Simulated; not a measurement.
# Ga2O6La2, PBE: a self-consistent calculation at fixed positions

Program: an electronic-structure code (development build), plane waves with its own PAW datasets. The cell is a slab in vacuum. It was generated, and needn't be a real material.

## Input

Lengths are in Å, energies in eV and positions fractional. Keys for the starting density, mixing and convergence are left out.

```yaml
crystal:
  lattice:
    - [5.600291, 0.0, 0.0]
    - [2.693547, 4.8722, 0.0]
    - [0.0, 0.0, 13.469915]
  atoms:
    - { symbol: Ga, position: [0.183704, 0.183653, 0.21809] }
    - { symbol: Ga, position: [0.524066, 0.546281, 0.021661] }
    - { symbol: O, position: [0.102479, 0.987807, 0.275832] }
    - { symbol: O, position: [0.36209, 0.884722, 0.106592] }
    - { symbol: O, position: [0.841248, 0.38971, 0.121263] }
    - { symbol: O, position: [0.3272, 0.431397, 0.117003] }
    - { symbol: O, position: [0.025086, 0.467867, 0.314493] }
    - { symbol: O, position: [0.563537, 0.029935, 0.294126] }
    - { symbol: La, position: [0.520447, 0.50602, 0.277939] }
    - { symbol: La, position: [0.84667, 0.833751, 0.126673] }
kpoints:
  mp_grid: { grid: [4, 4, 1], shift: [0.0, 0.0, 0.0] }
magnetization:
  spin_polarized: false
scf:
  occupations: { method: fermi_dirac }
  lower_state_search: "off"
hamiltonian:
  pseudopotentials: { kind: paw }
  xc: pbe
basis:
  ecutwfc: 420
```

## Result

- Free energy: -23472.8906 eV per cell, -2347.2891 eV per atom (its zero depends on the PAW datasets)
- Energy extrapolated to zero smearing: -23472.7658 eV per cell
- Valence electrons: 84
- k-points at the start of the run: 10
- Spin: not polarised

Electrons near each atom are the smooth valence density's integral over a sphere (radii in Å: Ga 1.40, O 0.95, La 1.40). The spheres may overlap, only waves up to 11 Å⁻¹ are summed, and the values aren't ionic charges.

| Atom | Electrons |
|---|---|
| Ga 1 | 13.67 |
| Ga 2 | 12.14 |
| O 3 | 5.79 |
| O 4 | 5.59 |
| O 5 | 5.63 |
| O 6 | 5.60 |
| O 7 | 5.49 |
| O 8 | 5.48 |
| La 9 | 8.05 |
| La 10 | 8.08 |

Long-wave Fourier components of the smooth valence density, as its integral over the cell times exp(-iG·r), in electrons:

| h k l | d, Å | Re | Im |
|---|---|---|---|
| 0 0 1 | 13.470 | 28.8 | -60.6 |
| 0 0 2 | 6.735 | -20.0 | -21.4 |
| 1 0 0 | 4.901 | -7.67 | -8.25 |
| 0 1 0 | 4.872 | -9.05 | -4.44 |
| 1 1 0 | 4.809 | 1.91 | -13.2 |
| 1 0 1 | 4.606 | -19.2 | -1.63 |
| 1 0 -1 | 4.606 | -0.79 | 1.65 |
| 0 1 1 | 4.582 | -17.7 | 3.56 |
| 0 1 -1 | 4.582 | -1.77 | 4.98 |
| 1 1 1 | 4.529 | -0.15 | -0.86 |
| 1 1 -1 | 4.529 | 17.3 | -11.8 |
| 0 0 3 | 4.490 | 4.79 | 2.63 |
| 1 0 2 | 3.963 | -14.6 | 11.0 |
| 1 0 -2 | 3.963 | -10.2 | 8.42 |

This state isn't known to be the ground state.
